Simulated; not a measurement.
# Ce2Si2O7, r2SCAN: a self-consistent calculation at fixed positions

Program: an electronic-structure code (development build), plane waves with its own PAW datasets. The cell is a known structure type with other elements put in, at an estimated volume. It was generated, and needn't be a real material.

## Input

Lengths are in Å, energies in eV and positions fractional. Keys for the starting density, mixing and convergence are left out.

```yaml
crystal:
  lattice:
    - [3.496169, 4.561672, 0.0]
    - [3.496169, -4.561672, 0.0]
    - [1.015071, 0.0, -4.726838]
  atoms:
    - { symbol: Ce, position: [0.30687, 0.69313, 0.0] }
    - { symbol: Ce, position: [0.69313, 0.30687, 0.0] }
    - { symbol: Si, position: [0.2189, 0.2189, 0.5875] }
    - { symbol: Si, position: [0.7811, 0.7811, 0.4125] }
    - { symbol: O, position: [0.0, 0.0, 0.5] }
    - { symbol: O, position: [0.3831, 0.3831, 0.2849] }
    - { symbol: O, position: [0.6169, 0.6169, 0.7151] }
    - { symbol: O, position: [0.3865, 0.0857, 0.7803] }
    - { symbol: O, position: [0.9143, 0.6135, 0.2197] }
    - { symbol: O, position: [0.6135, 0.9143, 0.2197] }
    - { symbol: O, position: [0.0857, 0.3865, 0.7803] }
kpoints:
  mp_grid: { grid: [4, 4, 4], shift: [0.0, 0.0, 0.5] }
magnetization:
  spin_polarized: false
scf:
  occupations: { method: cold, width: 0.0275 }
  lower_state_search: standard
hamiltonian:
  pseudopotentials: { kind: paw }
  xc: r2scan
basis:
  ecutwfc: 500
```

## Result

- Free energy: -18454.7149 eV per cell, -1677.7014 eV per atom (its zero depends on the PAW datasets)
- Energy extrapolated to zero smearing: -18454.7154 eV per cell
- Valence electrons: 74
- k-points at the start of the run: 20
- Spin: not polarised

Electrons near each atom are the smooth valence density's integral over a sphere (radii in Å: Ce 1.40, Si 1.40, O 0.95). The spheres may overlap, only waves up to 11 Å⁻¹ are summed, and the values aren't ionic charges.

| Atom | Electrons |
|---|---|
| Ce 1 | 9.53 |
| Ce 2 | 9.53 |
| Si 3 | 6.47 |
| Si 4 | 6.47 |
| O 5 | 5.94 |
| O 6 | 5.90 |
| O 7 | 5.90 |
| O 8 | 5.87 |
| O 9 | 5.87 |
| O 10 | 5.87 |
| O 11 | 5.87 |

Long-wave Fourier components of the smooth valence density, as the integral over the cell of the density times exp(-iG·r), in electrons:

| h k l | d, Å | Re | Im |
|---|---|---|---|
| 0 1 0 | 5.471 | -6.70 | 0.00 |
| 1 0 0 | 5.471 | -6.70 | 0.00 |
| 0 0 1 | 4.727 | 8.37 | 0.00 |
| 1 -1 0 | 4.562 | 2.06 | 0.00 |
| 0 1 1 | 3.917 | -1.67 | 0.00 |
| 1 0 1 | 3.917 | -1.67 | 0.00 |
| 1 1 0 | 3.418 | -4.60 | 0.00 |
| 0 1 -1 | 3.312 | -13.1 | 0.00 |
| 1 0 -1 | 3.312 | -13.1 | 0.00 |
| 1 -1 1 | 3.282 | -18.0 | 0.00 |
| 1 -1 -1 | 3.282 | -18.0 | 0.00 |
| 1 1 1 | 3.096 | 15.6 | 0.00 |
| 1 -2 0 | 2.779 | 3.88 | 0.00 |
| 2 -1 0 | 2.779 | 3.88 | 0.00 |

This state isn't known to be the ground state. Spin polarisation was switched off, and a magnetic state may lie much lower.
